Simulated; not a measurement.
# SnWO3, PBE0: a self-consistent calculation at fixed positions

Program: an electronic-structure code (development build), plane waves with its own PAW datasets. The cell is a known structure type with other elements put in, at an estimated volume. It was generated, and needn't be a real material.

## Input

Lengths are in Å, energies in eV and positions fractional. Keys for the starting density, mixing and convergence are left out.

```yaml
crystal:
  lattice:
    - [3.838182, 0.0, 0.0]
    - [0.0, 3.838182, 0.0]
    - [0.0, 0.0, 3.838182]
  atoms:
    - { symbol: Sn, position: [0.0, 0.0, 0.0] }
    - { symbol: W, position: [0.5, 0.5, 0.5] }
    - { symbol: O, position: [0.0, 0.5, 0.5] }
    - { symbol: O, position: [0.5, 0.0, 0.5] }
    - { symbol: O, position: [0.5, 0.5, 0.0] }
kpoints:
  mp_grid: { grid: [3, 3, 3], shift: [0, 0, 0] }
magnetization:
  spin_polarized: false
scf:
  occupations: { method: fermi_dirac }
hamiltonian:
  pseudopotentials: { kind: paw }
  xc: pbe0
basis:
  ecutwfc: 420
```

## Result

The hybrid ran on the mesh above. Its free energy and density were then corrected to a 5×5×5 mesh, by adding the change that a PBE run showed between the two meshes.

- Free energy: -18110.6196 eV per cell, -3622.1239 eV per atom (its zero depends on the PAW datasets)
- Valence electrons: 46
- k-points at the start of the run: 4
- Spin: not polarised

Electrons near each atom are the smooth valence density's integral over a sphere (radii in Å: Sn 1.40, W 1.40, O 0.95). The spheres may overlap, only waves up to 11 Å⁻¹ are summed, and the values aren't ionic charges.

| Atom | Electrons |
|---|---|
| Sn 1 | 12.03 |
| W 2 | 13.74 |
| O 3 | 5.88 |
| O 4 | 5.88 |
| O 5 | 5.88 |

Long-wave Fourier components of the smooth valence density, as its integral over the cell times exp(-iG·r), in electrons:

| h k l | d, Å | Re | Im |
|---|---|---|---|
| 0 0 1 | 3.838 | -4.44 | 0.00 |
| 0 1 0 | 3.838 | -4.44 | 0.00 |
| 1 0 0 | 3.838 | -4.44 | 0.00 |
| 0 1 1 | 2.714 | 9.64 | 0.00 |
| 0 1 -1 | 2.714 | 9.64 | 0.00 |
| 1 0 1 | 2.714 | 9.64 | 0.00 |
| 1 0 -1 | 2.714 | 9.64 | 0.00 |
| 1 1 0 | 2.714 | 9.64 | 0.00 |
| 1 -1 0 | 2.714 | 9.64 | 0.00 |
| 1 1 1 | 2.216 | 11.6 | 0.00 |
| 1 1 -1 | 2.216 | 11.6 | 0.00 |
| 1 -1 1 | 2.216 | 11.6 | 0.00 |
| 1 -1 -1 | 2.216 | 11.6 | 0.00 |
| 0 0 2 | 1.919 | 17.2 | 0.00 |

A later search on this cell and these settings reached a state 15 meV per atom lower, so the state above isn't the ground state.
